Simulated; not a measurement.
# Mn6As3, PBE: a self-consistent calculation at fixed positions

Program: an electronic-structure code (development build), plane waves with its own PAW datasets. The cell is a known structure type with other elements put in, at an estimated volume. It was generated, and needn't be a real material.

## Input

Lengths are in Å, energies in eV and positions fractional. Keys for the starting density, mixing and convergence are left out.

```yaml
crystal:
  lattice:
    - [6.19055689, 0.0, 0.0]
    - [-3.09527844, 5.36118281, 0.0]
    - [0.0, 0.0, 3.51870401]
  atoms:
    - { symbol: Mn, position: [0.74, 0.0, 0.0], spin: 4.5 }
    - { symbol: Mn, position: [0.0, 0.74, 0.0], spin: -4.5 }
    - { symbol: Mn, position: [0.26, 0.26, 0.0], spin: -4.5 }
    - { symbol: As, position: [0.3333, 0.6667, 0.125] }
    - { symbol: As, position: [0.6667, 0.3333, 0.875] }
    - { symbol: Mn, position: [0.4, 0.0, 0.5], spin: -4.5 }
    - { symbol: Mn, position: [0.0, 0.4, 0.5], spin: -4.5 }
    - { symbol: Mn, position: [0.6, 0.6, 0.5], spin: -4.5 }
    - { symbol: As, position: [0.0, 0.0, 0.5] }
kpoints:
  mp_grid: { grid: [4, 4, 5], shift: [0.0, 0.0, 0.0] }
magnetization:
  spin_polarized: true
scf:
  occupations: { method: cold, width: 0.2654 }
hamiltonian:
  pseudopotentials: { kind: paw }
  xc: pbe
basis:
  ecutwfc: 420
```

## Result

- Free energy: -37961.2481 eV per cell, -4217.9165 eV per atom (its zero depends on the PAW datasets)
- Energy extrapolated to zero smearing: -37961.2702 eV per cell
- Valence electrons: 135
- k-points at the start of the run: 42
- Spin: collinear
- Total spin moment of the cell: about -9.7 μB

Electrons near each atom are the smooth valence density's integral over a sphere (radii in Å: Mn 1.40, As 1.40). The spheres may overlap, only waves up to 11 Å⁻¹ are summed, and the values aren't ionic charges. The spin moments are the program's own, from other spheres that don't overlap.

| Atom | Electrons | Spin moment, μB |
|---|---|---|
| Mn 1 | 14.97 | 2.05 |
| Mn 2 | 14.99 | -1.77 |
| Mn 3 | 14.98 | -1.77 |
| As 4 | 14.81 | 0.04 |
| As 5 | 14.81 | 0.04 |
| Mn 6 | 14.74 | -2.66 |
| Mn 7 | 14.75 | -2.60 |
| Mn 8 | 14.74 | -2.60 |
| As 9 | 14.90 | 0.03 |

Long-wave Fourier components of the smooth valence density, as its integral over the cell times exp(-iG·r), in electrons:

| h k l | d, Å | Re | Im |
|---|---|---|---|
| 0 1 0 | 5.361 | 3.39 | 0.00 |
| 1 0 0 | 5.361 | 3.41 | -0.02 |
| 1 -1 0 | 5.361 | 3.40 | -0.02 |
| 0 0 1 | 3.519 | 4.68 | 0.00 |
| 1 1 0 | 3.095 | 4.93 | 0.03 |
| 1 -2 0 | 3.095 | 4.93 | 0.03 |
| 2 -1 0 | 3.095 | 4.95 | -0.05 |
| 0 1 1 | 2.942 | 10.7 | 0.00 |
| 0 1 -1 | 2.942 | -13.8 | 0.00 |
| 1 0 1 | 2.942 | -13.8 | -0.01 |
| 1 0 -1 | 2.942 | 10.6 | -0.02 |
| 1 -1 1 | 2.942 | 10.6 | -0.02 |
| 1 -1 -1 | 2.942 | -13.8 | -0.01 |
| 0 2 0 | 2.681 | 6.08 | 0.00 |

This state isn't known to be the ground state.
